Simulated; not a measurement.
# Cd2Ni6N2, r2SCAN: a self-consistent calculation at fixed positions

Program: an electronic-structure code (development build), plane waves with its own PAW datasets. The cell is disordered. It was generated, and needn't be a real material.

## Input

Lengths are in Å, energies in eV and positions fractional. Keys for the starting density, mixing and convergence are left out.

```yaml
crystal:
  lattice:
    - [4.780898, 0.43499, 0.101224]
    - [-1.014082, 4.005876, -0.366757]
    - [1.502744, 0.477215, 5.839444]
  atoms:
    - { symbol: Cd, position: [0.665497, 0.825509, 0.116169] }
    - { symbol: Cd, position: [0.533949, 0.944683, 0.759312] }
    - { symbol: Ni, position: [0.387069, 0.402923, 0.647559] }
    - { symbol: Ni, position: [0.814123, 0.665904, 0.43338] }
    - { symbol: Ni, position: [0.823619, 0.470805, 0.779802] }
    - { symbol: Ni, position: [0.02995, 0.006226, 0.785841] }
    - { symbol: Ni, position: [0.167799, 0.851237, 0.114775] }
    - { symbol: Ni, position: [0.28356, 0.788025, 0.45392] }
    - { symbol: "N", position: [0.085911, 0.344502, 0.061918] }
    - { symbol: "N", position: [0.57109, 0.309377, 0.115654] }
kpoints:
  mp_grid: { grid: [4, 5, 3], shift: [0.5, 0.5, 0.5] }
magnetization:
  spin_polarized: false
scf:
  occupations: { method: fermi_dirac, width: 0.0176 }
  lower_state_search: "off"
hamiltonian:
  pseudopotentials: { kind: paw }
  xc: r2scan
basis:
  ecutwfc: 500
```

## Result

- Free energy: -52364.7533 eV per cell, -5236.4753 eV per atom (its zero depends on the PAW datasets)
- Energy extrapolated to zero smearing: -52364.7464 eV per cell
- Valence electrons: 158
- k-points at the start of the run: 30
- Spin: not polarised

Electrons near each atom are the smooth valence density's integral over a sphere (radii in Å: Cd 1.40, Ni 1.38, N 1.02). The spheres may overlap, only waves up to 11 Å⁻¹ are summed, and the values aren't ionic charges.

| Atom | Electrons |
|---|---|
| Cd 1 | 19.59 |
| Cd 2 | 19.58 |
| Ni 3 | 18.17 |
| Ni 4 | 18.01 |
| Ni 5 | 18.13 |
| Ni 6 | 18.42 |
| Ni 7 | 18.12 |
| Ni 8 | 18.08 |
| N 9 | 4.47 |
| N 10 | 4.59 |

Long-wave Fourier components of the smooth valence density, as the integral over the cell of the density times exp(-iG·r), in electrons:

| h k l | d, Å | Re | Im |
|---|---|---|---|
| 0 0 1 | 5.813 | -0.09 | 24.5 |
| 1 0 0 | 4.568 | -3.48 | 3.68 |
| 1 0 1 | 4.176 | 4.54 | 5.74 |
| 0 1 0 | 4.095 | 11.1 | 40.7 |
| 0 1 -1 | 3.393 | -6.30 | -4.96 |
| 0 1 1 | 3.305 | 46.3 | -9.20 |
| 1 -1 0 | 3.295 | 3.36 | -17.2 |
| 1 0 -1 | 3.200 | 11.7 | 11.0 |
| 1 -1 1 | 3.175 | -2.52 | 11.6 |
| 0 0 2 | 2.907 | -15.4 | -15.2 |
| 1 1 0 | 2.851 | -1.68 | -13.5 |
| 1 0 2 | 2.818 | -12.9 | 6.31 |
| 1 1 1 | 2.724 | 3.44 | -4.65 |
| 1 -1 -1 | 2.633 | 0.60 | 1.98 |

This state isn't known to be the ground state. Spin polarisation was switched off, and a magnetic state may lie much lower.
